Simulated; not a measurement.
# K2O2Bi2, PBE: a self-consistent calculation at fixed positions

Program: an electronic-structure code (development build), plane waves with its own PAW datasets. The cell is a known structure type with other elements put in, then strained and with its atoms displaced. It was generated, and needn't be a real material.

## Input

Lengths are in Å, energies in eV and positions fractional. Keys for the starting density, mixing and convergence are left out.

```yaml
crystal:
  lattice:
    - [4.59992, 0.21805, 0.071481]
    - [-2.111123, 3.981441, -0.082392]
    - [0.131978, -0.099458, 8.85462]
  atoms:
    - { symbol: K, position: [0.951649, 0.025469, 0.008848] }
    - { symbol: K, position: [0.96573, 0.995331, 0.501525] }
    - { symbol: O, position: [0.359763, 0.63817, 0.272314] }
    - { symbol: O, position: [0.648232, 0.368784, 0.783763] }
    - { symbol: Bi, position: [0.273198, 0.644934, 0.773018] }
    - { symbol: Bi, position: [0.629563, 0.325735, 0.27544] }
kpoints:
  mp_grid: { grid: [4, 5, 2], shift: [0.5, 0.5, 0.0] }
magnetization:
  spin_polarized: false
scf:
  occupations: { method: methfessel_paxton, width: 0.2271 }
  lower_state_search: "off"
hamiltonian:
  pseudopotentials: { kind: paw }
  xc: pbe
basis:
  ecutwfc: 420
```

## Result

- Free energy: -29000.1609 eV per cell, -4833.3602 eV per atom (its zero depends on the PAW datasets)
- Energy extrapolated to zero smearing: -29000.1606 eV per cell
- Valence electrons: 60
- k-points at the start of the run: 20
- Spin: not polarised

Electrons near each atom are the smooth valence density's integral over a sphere (radii in Å: K 1.40, O 0.95, Bi 1.40). The spheres may overlap, only waves up to 11 Å⁻¹ are summed, and the values aren't ionic charges.

| Atom | Electrons |
|---|---|
| K 1 | 7.86 |
| K 2 | 7.86 |
| O 3 | 5.42 |
| O 4 | 5.38 |
| Bi 5 | 12.67 |
| Bi 6 | 12.75 |

Long-wave Fourier components of the smooth valence density, as its integral over the cell times exp(-iG·r), in electrons:

| h k l | d, Å | Re | Im |
|---|---|---|---|
| 0 0 1 | 8.850 | 0.20 | -0.42 |
| 0 0 2 | 4.425 | -17.1 | 9.19 |
| 1 0 0 | 4.166 | -3.04 | 0.67 |
| 0 1 0 | 4.076 | -5.62 | -1.70 |
| 1 -1 0 | 3.844 | -0.88 | 1.60 |
| 1 0 1 | 3.793 | 9.29 | 4.55 |
| 1 0 -1 | 3.745 | -8.10 | -5.68 |
| 0 1 -1 | 3.738 | 8.10 | 1.90 |
| 0 1 1 | 3.668 | -8.87 | -1.83 |
| 1 -1 1 | 3.576 | -6.53 | -1.38 |
| 1 -1 -1 | 3.477 | 4.27 | 5.55 |
| 1 0 2 | 3.058 | 21.5 | 0.12 |
| 0 1 -2 | 3.036 | 23.0 | 4.99 |
| 1 0 -2 | 3.008 | 21.0 | 9.15 |

This state isn't known to be the ground state.
